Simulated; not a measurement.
# HfTiO3, r2SCAN: a self-consistent calculation at fixed positions

Program: an electronic-structure code (development build), plane waves with its own PAW datasets. The cell is a known structure type with other elements put in, at an estimated volume. It was generated, and needn't be a real material.

## Input

Lengths are in Å, energies in eV and positions fractional. Keys for the starting density, mixing and convergence are left out.

```yaml
crystal:
  lattice:
    - [3.66312772, 0.0, 0.0]
    - [0.0, 3.66312772, 0.0]
    - [0.0, 0.0, 3.67979655]
  atoms:
    - { symbol: Hf, position: [0.0, 0.0, 0.0] }
    - { symbol: Ti, position: [0.5, 0.5, 0.49] }
    - { symbol: O, position: [0.5, 0.5, 0.019] }
    - { symbol: O, position: [0.5, 0.0, 0.517] }
    - { symbol: O, position: [0.0, 0.5, 0.517] }
kpoints:
  mp_grid: { grid: [5, 5, 5], shift: [0.0, 0.0, 0.0] }
magnetization:
  spin_polarized: false
scf:
  occupations: { method: methfessel_paxton, width: 0.1393 }
  lower_state_search: "off"
hamiltonian:
  pseudopotentials: { kind: paw }
  xc: r2scan
basis:
  ecutwfc: 500
```

## Result

- Free energy: -19946.3028 eV per cell, -3989.2606 eV per atom (its zero depends on the PAW datasets)
- Energy extrapolated to zero smearing: -19946.3013 eV per cell
- Valence electrons: 56
- k-points at the start of the run: 18
- Spin: not polarised

Electrons near each atom are the smooth valence density's integral over a sphere (radii in Å: Hf 1.40, Ti 1.40, O 0.95). The spheres may overlap, only waves up to 11 Å⁻¹ are summed, and the values aren't ionic charges.

| Atom | Electrons |
|---|---|
| Hf 1 | 23.73 |
| Ti 2 | 13.73 |
| O 3 | 5.91 |
| O 4 | 5.90 |
| O 5 | 5.90 |

Long-wave Fourier components of the smooth valence density, as its integral over the cell times exp(-iG·r), in electrons:

| h k l | d, Å | Re | Im |
|---|---|---|---|
| 0 0 1 | 3.680 | 6.07 | -0.05 |
| 0 1 0 | 3.663 | 6.03 | 0.00 |
| 1 0 0 | 3.663 | 6.03 | 0.00 |
| 0 1 1 | 2.596 | 18.1 | 0.90 |
| 0 1 -1 | 2.596 | 18.1 | -0.90 |
| 1 0 1 | 2.596 | 18.1 | 0.90 |
| 1 0 -1 | 2.596 | 18.1 | -0.90 |
| 1 1 0 | 2.590 | 18.0 | 0.00 |
| 1 -1 0 | 2.590 | 18.0 | 0.00 |
| 1 1 1 | 2.118 | 17.6 | -1.43 |
| 1 1 -1 | 2.118 | 17.6 | 1.43 |
| 1 -1 1 | 2.118 | 17.6 | -1.43 |
| 1 -1 -1 | 2.118 | 17.6 | 1.43 |
| 0 0 2 | 1.840 | 23.3 | -1.28 |

This state isn't known to be the ground state.
